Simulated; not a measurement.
# YB2Rh2, r2SCAN: a self-consistent calculation at fixed positions

Program: an electronic-structure code (development build), plane waves with its own PAW datasets. The cell is a known structure type with other elements put in, then strained and with its atoms displaced. It was generated, and needn't be a real material.

## Input

Lengths are in Å, energies in eV and positions fractional. Keys for the starting density, mixing and convergence are left out.

```yaml
crystal:
  lattice:
    - [-0.107846, 3.673331, 0.001854]
    - [3.79385, -0.107846, -0.00897]
    - [1.85416, 1.780436, -4.598162]
  atoms:
    - { symbol: "Y", position: [0.00678, 0.015682, 0.005708] }
    - { symbol: B, position: [0.386742, 0.368856, 0.253669] }
    - { symbol: B, position: [0.612732, 0.606738, 0.756129] }
    - { symbol: Rh, position: [0.735827, 0.262658, 0.507017] }
    - { symbol: Rh, position: [0.250087, 0.744405, 0.514647] }
kpoints:
  mp_grid: { grid: [5, 5, 4], shift: [0.5, 0.0, 0.0] }
magnetization:
  spin_polarized: false
scf:
  occupations: { method: fermi_dirac }
  lower_state_search: "off"
hamiltonian:
  pseudopotentials: { kind: paw }
  xc: r2scan
basis:
  ecutwfc: 500
```

## Result

- Free energy: -17006.6749 eV per cell, -3401.3350 eV per atom (its zero depends on the PAW datasets)
- Energy extrapolated to zero smearing: -17006.6484 eV per cell
- Valence electrons: 51
- k-points at the start of the run: 51
- Spin: not polarised

Electrons near each atom are the smooth valence density's integral over a sphere (radii in Å: Y 1.40, B 1.15, Rh 1.40). The spheres may overlap, only waves up to 11 Å⁻¹ are summed, and the values aren't ionic charges.

| Atom | Electrons |
|---|---|
| Y 1 | 8.99 |
| B 2 | 2.89 |
| B 3 | 2.96 |
| Rh 4 | 16.87 |
| Rh 5 | 16.86 |

Long-wave Fourier components of the smooth valence density, as its integral over the cell times exp(-iG·r), in electrons:

| h k l | d, Å | Re | Im |
|---|---|---|---|
| 0 0 1 | 4.595 | -19.9 | 1.61 |
| 0 1 1 | 3.509 | 4.62 | -1.02 |
| 0 1 0 | 3.497 | 2.28 | -0.78 |
| 1 0 0 | 3.408 | 2.47 | -0.32 |
| 1 0 1 | 3.406 | 5.50 | -0.46 |
| 1 -1 0 | 2.715 | -12.5 | -1.23 |
| 1 1 1 | 2.563 | -12.2 | 0.21 |
| 0 1 2 | 2.388 | 4.88 | -0.62 |
| 0 1 -1 | 2.377 | 6.32 | -0.06 |
| 1 0 -1 | 2.352 | 5.17 | 0.05 |
| 1 0 2 | 2.350 | 3.42 | -0.36 |
| 1 -1 -1 | 2.342 | 20.2 | 2.57 |
| 1 -1 1 | 2.333 | 20.1 | 0.07 |
| 0 0 2 | 2.297 | 17.9 | -2.35 |

This state isn't known to be the ground state.
